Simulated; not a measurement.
# Ni5S4PCl2, a composed functional: a self-consistent calculation at fixed positions

Program: an electronic-structure code (development build), plane waves with its own PAW datasets. The cell is a known structure type with other elements put in, then strained and with its atoms displaced. It was generated, and needn't be a real material.

## Input

Lengths are in Å, energies in eV and positions fractional. Keys for the starting density, mixing and convergence are left out.

```yaml
crystal:
  lattice:
    - [-7.13971, 0.000427, -0.000207]
    - [0.000175, 0.000809, 6.044248]
    - [-0.000233, 5.361766, 3.022841]
  atoms:
    - { symbol: Ni, position: [0.502985, 0.396325, 0.996533] }
    - { symbol: Ni, position: [0.787774, 0.682987, 0.385414] }
    - { symbol: Ni, position: [0.232203, 0.054897, 0.61853] }
    - { symbol: Ni, position: [0.217745, 0.679772, 0.400314] }
    - { symbol: Ni, position: [0.761807, 0.06452, 0.621152] }
    - { symbol: S, position: [0.985526, 0.421949, 0.699336] }
    - { symbol: S, position: [0.99815, 0.091607, 0.300065] }
    - { symbol: P, position: [0.008569, 0.449798, 0.001967] }
    - { symbol: S, position: [0.221239, 0.640878, 0.004747] }
    - { symbol: S, position: [0.786816, 0.644393, 0.986714] }
    - { symbol: Cl, position: [0.510291, 0.948983, 0.33587] }
    - { symbol: Cl, position: [0.506805, 0.263421, 0.671236] }
kpoints:
  mp_grid: { grid: [3, 4, 4], shift: [0.5, 0.0, 0.5] }
magnetization:
  spin_polarized: false
scf:
  occupations: { method: cold, width: 0.039 }
  lower_state_search: "off"
hamiltonian:
  pseudopotentials: { kind: paw }
  xc: { exchange: slater, correlation: vwn5 }
basis:
  ecutwfc: 420
```

## Result

- Free energy: -35157.8039 eV per cell, -2929.8170 eV per atom (its zero depends on the PAW datasets)
- Energy extrapolated to zero smearing: -35157.8038 eV per cell
- Valence electrons: 133
- k-points at the start of the run: 24
- Spin: not polarised

Electrons near each atom are the smooth valence density's integral over a sphere (radii in Å: Ni 1.38, S 1.32, P 1.39, Cl 1.28). The spheres may overlap, only waves up to 11 Å⁻¹ are summed, and the values aren't ionic charges.

| Atom | Electrons |
|---|---|
| Ni 1 | 17.18 |
| Ni 2 | 17.25 |
| Ni 3 | 17.16 |
| Ni 4 | 17.16 |
| Ni 5 | 17.26 |
| S 6 | 5.58 |
| S 7 | 5.41 |
| P 8 | 6.19 |
| S 9 | 5.58 |
| S 10 | 5.55 |
| Cl 11 | 6.14 |
| Cl 12 | 6.19 |

Long-wave Fourier components of the smooth valence density, as its integral over the cell times exp(-iG·r), in electrons:

| h k l | d, Å | Re | Im |
|---|---|---|---|
| 1 0 0 | 7.140 | -2.27 | 1.18 |
| 0 0 1 | 5.361 | -28.6 | 2.68 |
| 0 1 1 | 5.266 | -3.10 | 1.29 |
| 0 1 0 | 5.265 | -0.61 | 5.39 |
| 1 0 1 | 4.287 | -15.7 | -1.88 |
| 1 0 -1 | 4.287 | -16.0 | 3.51 |
| 1 1 1 | 4.238 | 8.76 | 8.71 |
| 1 -1 -1 | 4.238 | 10.2 | -5.78 |
| 1 -1 0 | 4.237 | 2.77 | -14.2 |
| 1 1 0 | 4.237 | 5.30 | 14.3 |
| 2 0 0 | 3.570 | -29.2 | -0.92 |
| 0 1 2 | 3.077 | -56.1 | -27.5 |
| 0 1 -1 | 3.076 | -53.5 | -31.7 |
| 0 2 1 | 3.022 | -0.69 | 57.1 |

This state isn't known to be the ground state.
